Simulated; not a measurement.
# Fe6Zn2N2, r2SCAN: a self-consistent calculation at fixed positions

Program: an electronic-structure code (development build), plane waves with its own PAW datasets. The cell is a slab in vacuum. It was generated, and needn't be a real material.

## Input

Lengths are in Å, energies in eV and positions fractional. Keys for the starting density, mixing and convergence are left out.

```yaml
crystal:
  lattice:
    - [3.767435, 0.0, 0.0]
    - [0.102757, 3.744076, 0.0]
    - [0.0, 0.0, 15.534761]
  atoms:
    - { symbol: Fe, position: [0.470083, 0.579423, 0.056029], spin: 4.0 }
    - { symbol: Fe, position: [0.481844, 0.493265, 0.291961], spin: 4.0 }
    - { symbol: Fe, position: [0.023893, 0.468051, 0.174426], spin: 4.0 }
    - { symbol: Fe, position: [0.041993, 0.457956, 0.424617], spin: 4.0 }
    - { symbol: Fe, position: [0.489182, 0.988283, 0.197591], spin: 4.0 }
    - { symbol: Fe, position: [0.514166, 0.007152, 0.424894], spin: 4.0 }
    - { symbol: Zn, position: [0.062271, 0.996014, 0.061164], spin: 0.0 }
    - { symbol: Zn, position: [0.027892, 0.96511, 0.300939], spin: 0.0 }
    - { symbol: "N", position: [0.468247, 0.445974, 0.16262], spin: 0.0 }
    - { symbol: "N", position: [0.535853, 0.445952, 0.399157], spin: 0.0 }
kpoints:
  mp_grid: { grid: [5, 5, 1], shift: [0.0, 0.0, 0.0] }
magnetization:
  spin_polarized: true
scf:
  occupations: { method: fermi_dirac, width: 0.0169 }
hamiltonian:
  pseudopotentials: { kind: paw }
  xc: r2scan
basis:
  ecutwfc: 500
```

## Result

- Free energy: -34330.9528 eV per cell, -3433.0953 eV per atom (its zero depends on the PAW datasets)
- Energy extrapolated to zero smearing: -34330.9504 eV per cell
- Valence electrons: 130
- k-points at the start of the run: 13
- Spin: collinear
- Total spin moment of the cell: about 1.5 μB

Electrons near each atom are the smooth valence density's integral over a sphere (radii in Å: Fe 1.40, Zn 1.40, N 1.02). The spheres may overlap, only waves up to 11 Å⁻¹ are summed, and the values aren't ionic charges. The spin moments are the program's own, from other spheres that don't overlap.

| Atom | Electrons | Spin moment, μB |
|---|---|---|
| Fe 1 | 16.08 | 2.37 |
| Fe 2 | 16.82 | -1.93 |
| Fe 3 | 16.62 | -2.04 |
| Fe 4 | 15.94 | 2.50 |
| Fe 5 | 16.48 | -2.16 |
| Fe 6 | 16.21 | 2.32 |
| Zn 7 | 11.53 | 0.00 |
| Zn 8 | 11.67 | 0.01 |
| N 9 | 5.48 | 0.03 |
| N 10 | 5.42 | -0.01 |

Long-wave Fourier components of the smooth valence density, as its integral over the cell times exp(-iG·r), in electrons:

| h k l | d, Å | Re | Im |
|---|---|---|---|
| 0 0 1 | 15.535 | 0.77 | -86.7 |
| 0 0 2 | 7.767 | -6.36 | 0.00 |
| 0 0 3 | 5.178 | -3.11 | -28.3 |
| 0 0 4 | 3.884 | -3.15 | 11.9 |
| 1 0 0 | 3.766 | -15.1 | -14.1 |
| 0 1 0 | 3.744 | -11.7 | -0.30 |
| 1 0 1 | 3.660 | -8.93 | 5.84 |
| 1 0 -1 | 3.660 | 8.60 | -15.7 |
| 0 1 1 | 3.640 | -3.58 | 16.3 |
| 0 1 -1 | 3.640 | -0.85 | 0.52 |
| 1 0 2 | 3.389 | -0.67 | -2.41 |
| 1 0 -2 | 3.389 | 7.25 | 1.03 |
| 0 1 2 | 3.373 | 4.74 | 4.27 |
| 0 1 -2 | 3.373 | -4.69 | -0.05 |

This state isn't known to be the ground state.
